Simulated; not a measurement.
# Ba2Cu2Sb2F2, PBE: a self-consistent calculation at fixed positions

Program: an electronic-structure code (development build), plane waves with its own PAW datasets. The cell is a known structure type with other elements put in, at an estimated volume. It was generated, and needn't be a real material.

## Input

Lengths are in Å, energies in eV and positions fractional. Keys for the starting density, mixing and convergence are left out.

```yaml
crystal:
  lattice:
    - [4.440566, 0.0, 0.0]
    - [0.0, 4.440566, 0.0]
    - [0.0, 0.0, 9.445125]
  atoms:
    - { symbol: Ba, position: [0.25, 0.25, 0.35865] }
    - { symbol: Ba, position: [0.75, 0.75, 0.64135] }
    - { symbol: Cu, position: [0.25, 0.75, 0.0], spin: 1, spin_axis: [-0.30375, 0.70143, -0.64477] }
    - { symbol: Cu, position: [0.75, 0.25, 0.0], spin: 1, spin_axis: [0.91718, -0.36618, -0.15715] }
    - { symbol: Sb, position: [0.25, 0.25, 0.81486] }
    - { symbol: Sb, position: [0.75, 0.75, 0.18514] }
    - { symbol: F, position: [0.25, 0.75, 0.5] }
    - { symbol: F, position: [0.75, 0.25, 0.5] }
kpoints:
  mp_grid: { grid: [4, 4, 2], shift: [0.5, 0.5, 0.0] }
magnetization:
  noncollinear: true
  spin_orbit: false
scf:
  occupations: { method: gaussian, width: 0.2979 }
hamiltonian:
  pseudopotentials: { kind: paw }
  xc: pbe
basis:
  ecutwfc: 420
```

## Result

- Free energy: -39742.4278 eV per cell, -4967.8035 eV per atom (its zero depends on the PAW datasets)
- Energy extrapolated to zero smearing: -39742.3268 eV per cell
- Valence electrons: 102
- k-points at the start of the run: 6
- Spin: spinor wavefunctions, with every site's spin moment under 0.01 μB

Electrons near each atom are the smooth valence density's integral over a sphere (radii in Å: Ba 1.40, Cu 1.40, Sb 1.40, F 0.96). The spheres may overlap, only waves up to 11 Å⁻¹ are summed, and the values aren't ionic charges.

| Atom | Electrons |
|---|---|
| Ba 1 | 7.40 |
| Ba 2 | 7.40 |
| Cu 3 | 18.23 |
| Cu 4 | 18.23 |
| Sb 5 | 13.08 |
| Sb 6 | 13.08 |
| F 7 | 6.72 |
| F 8 | 6.72 |

Long-wave Fourier components of the smooth valence density, as its integral over the cell times exp(-iG·r), in electrons:

| h k l | d, Å | Re | Im |
|---|---|---|---|
| 0 0 1 | 9.445 | 23.3 | 0.00 |
| 0 0 2 | 4.723 | 27.8 | 0.00 |
| 0 1 1 | 4.019 | 11.9 | 0.00 |
| 0 1 -1 | 4.019 | -11.9 | 0.00 |
| 1 0 1 | 4.019 | 11.9 | 0.00 |
| 1 0 -1 | 4.019 | -11.9 | 0.00 |
| 0 1 2 | 3.235 | 21.3 | 0.00 |
| 0 1 -2 | 3.235 | -21.3 | 0.00 |
| 1 0 2 | 3.235 | 21.3 | 0.00 |
| 1 0 -2 | 3.235 | -21.3 | 0.00 |
| 0 0 3 | 3.148 | 7.73 | 0.00 |
| 1 1 0 | 3.140 | 15.1 | 0.00 |
| 1 -1 0 | 3.140 | -15.1 | 0.00 |
| 1 1 1 | 2.980 | 15.3 | 0.00 |

This state isn't known to be the ground state.
